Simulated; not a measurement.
# Rh4Ge4, r2SCAN: a self-consistent calculation at fixed positions

Program: an electronic-structure code (development build), plane waves with its own PAW datasets. The cell is strained, with displaced atoms. It was generated, and needn't be a real material.

## Input

Lengths are in Å, energies in eV and positions fractional. Keys for the starting density, mixing and convergence are left out.

```yaml
crystal:
  lattice:
    - [6.594983, -0.028482, -0.005134]
    - [-0.025054, 5.831502, -0.029182]
    - [-0.002575, -0.016639, 3.304775]
  atoms:
    - { symbol: Rh, position: [0.190829, 0.019287, 0.243849], spin: 1.0 }
    - { symbol: Rh, position: [0.790992, 6.0e-05, 0.745257], spin: 1.0 }
    - { symbol: Rh, position: [0.702278, 0.470116, 0.780757], spin: 1.0 }
    - { symbol: Rh, position: [0.284844, 0.504647, 0.2307], spin: 1.0 }
    - { symbol: Ge, position: [0.557358, 0.200256, 0.237137] }
    - { symbol: Ge, position: [0.444284, 0.787363, 0.769951] }
    - { symbol: Ge, position: [0.062505, 0.347068, 0.788018] }
    - { symbol: Ge, position: [0.928216, 0.729152, 0.223721] }
kpoints:
  mp_grid: { grid: [3, 3, 5], shift: [0.5, 0.5, 0.5] }
magnetization:
  spin_polarized: true
scf:
  occupations: { method: fermi_dirac }
hamiltonian:
  pseudopotentials: { kind: paw }
  xc: r2scan
basis:
  ecutwfc: 500
```

## Result

- Free energy: -42876.1834 eV per cell, -5359.5229 eV per atom (its zero depends on the PAW datasets)
- Energy extrapolated to zero smearing: -42876.1225 eV per cell
- Valence electrons: 124
- k-points at the start of the run: 23
- Spin: collinear
- Total spin moment of the cell: about 0.2 μB

Electrons near each atom are the smooth valence density's integral over a sphere (radii in Å: Rh 1.40, Ge 1.40). The spheres may overlap, only waves up to 11 Å⁻¹ are summed, and the values aren't ionic charges. The spin moments are the program's own, from other spheres that don't overlap.

| Atom | Electrons | Spin moment, μB |
|---|---|---|
| Rh 1 | 16.27 | 0.13 |
| Rh 2 | 16.46 | 0.00 |
| Rh 3 | 16.48 | 0.01 |
| Rh 4 | 16.59 | 0.00 |
| Ge 5 | 13.26 | 0.00 |
| Ge 6 | 13.08 | 0.00 |
| Ge 7 | 13.35 | 0.00 |
| Ge 8 | 13.22 | 0.00 |

Long-wave Fourier components of the smooth valence density, as its integral over the cell times exp(-iG·r), in electrons:

| h k l | d, Å | Re | Im |
|---|---|---|---|
| 1 0 0 | 6.595 | 0.98 | 1.02 |
| 0 1 0 | 5.831 | -1.86 | -1.79 |
| 1 -1 0 | 4.387 | 1.59 | 1.92 |
| 1 1 0 | 4.350 | 2.39 | 4.62 |
| 0 0 1 | 3.305 | 9.96 | -0.32 |
| 2 0 0 | 3.297 | -9.78 | -3.16 |
| 1 0 -1 | 2.956 | 26.8 | 1.52 |
| 1 0 1 | 2.953 | -25.1 | -2.17 |
| 0 2 0 | 2.916 | 12.3 | 6.01 |
| 0 1 -1 | 2.888 | -3.77 | 4.11 |
| 2 -1 0 | 2.881 | 27.1 | -0.98 |
| 0 1 1 | 2.863 | -4.46 | -4.61 |
| 2 1 0 | 2.860 | -26.0 | 4.70 |
| 1 -2 0 | 2.675 | 3.42 | -7.76 |

This state isn't known to be the ground state.
